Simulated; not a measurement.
# BaCl2, r2SCAN: a self-consistent calculation at fixed positions

Program: an electronic-structure code (development build), plane waves with its own PAW datasets. The cell is a known structure type with other elements put in, at an estimated volume. It was generated, and needn't be a real material.

## Input

Lengths are in Å, energies in eV and positions fractional. Keys for the starting density, mixing and convergence are left out.

```yaml
crystal:
  lattice:
    - [0.0, 3.612374, 3.612374]
    - [3.612374, 0.0, 3.612374]
    - [3.612374, 3.612374, 0.0]
  atoms:
    - { symbol: Ba, position: [0.0, 0.0, 0.0] }
    - { symbol: Cl, position: [0.25, 0.25, 0.25] }
    - { symbol: Cl, position: [0.75, 0.75, 0.75] }
kpoints:
  mp_grid: { grid: [4, 4, 4], shift: [0.0, 0.0, 0.0] }
magnetization:
  spin_polarized: false
scf:
  occupations: { method: gaussian, width: 0.133 }
  lower_state_search: "off"
hamiltonian:
  pseudopotentials: { kind: paw }
  xc: r2scan
basis:
  ecutwfc: 500
```

## Result

- Free energy: -8140.3256 eV per cell, -2713.4419 eV per atom (its zero depends on the PAW datasets)
- Energy extrapolated to zero smearing: -8140.3256 eV per cell
- Valence electrons: 24
- k-points at the start of the run: 8
- Spin: not polarised

Electrons near each atom are the smooth valence density's integral over a sphere (radii in Å: Ba 1.40, Cl 1.28). The spheres may overlap, only waves up to 11 Å⁻¹ are summed, and the values aren't ionic charges.

| Atom | Electrons |
|---|---|
| Ba 1 | 7.32 |
| Cl 2 | 6.27 |
| Cl 3 | 6.27 |

Long-wave Fourier components of the smooth valence density, as its integral over the cell times exp(-iG·r), in electrons:

| h k l | d, Å | Re | Im |
|---|---|---|---|
| 1 1 1 | 4.171 | 5.41 | 0.00 |
| 0 1 0 | 4.171 | 5.41 | 0.00 |
| 1 0 0 | 4.171 | 5.41 | 0.00 |
| 0 0 1 | 4.171 | 5.41 | 0.00 |
| 0 1 1 | 3.612 | -4.36 | 0.00 |
| 1 0 1 | 3.612 | -4.36 | 0.00 |
| 1 1 0 | 3.612 | -4.36 | 0.00 |
| 1 1 2 | 2.554 | 7.81 | 0.00 |
| 1 -1 0 | 2.554 | 7.81 | 0.00 |
| 0 1 -1 | 2.554 | 7.81 | 0.00 |
| 1 0 -1 | 2.554 | 7.81 | 0.00 |
| 1 2 1 | 2.554 | 7.81 | 0.00 |
| 2 1 1 | 2.554 | 7.81 | 0.00 |
| 1 2 2 | 2.178 | 1.45 | 0.00 |

This state isn't known to be the ground state.
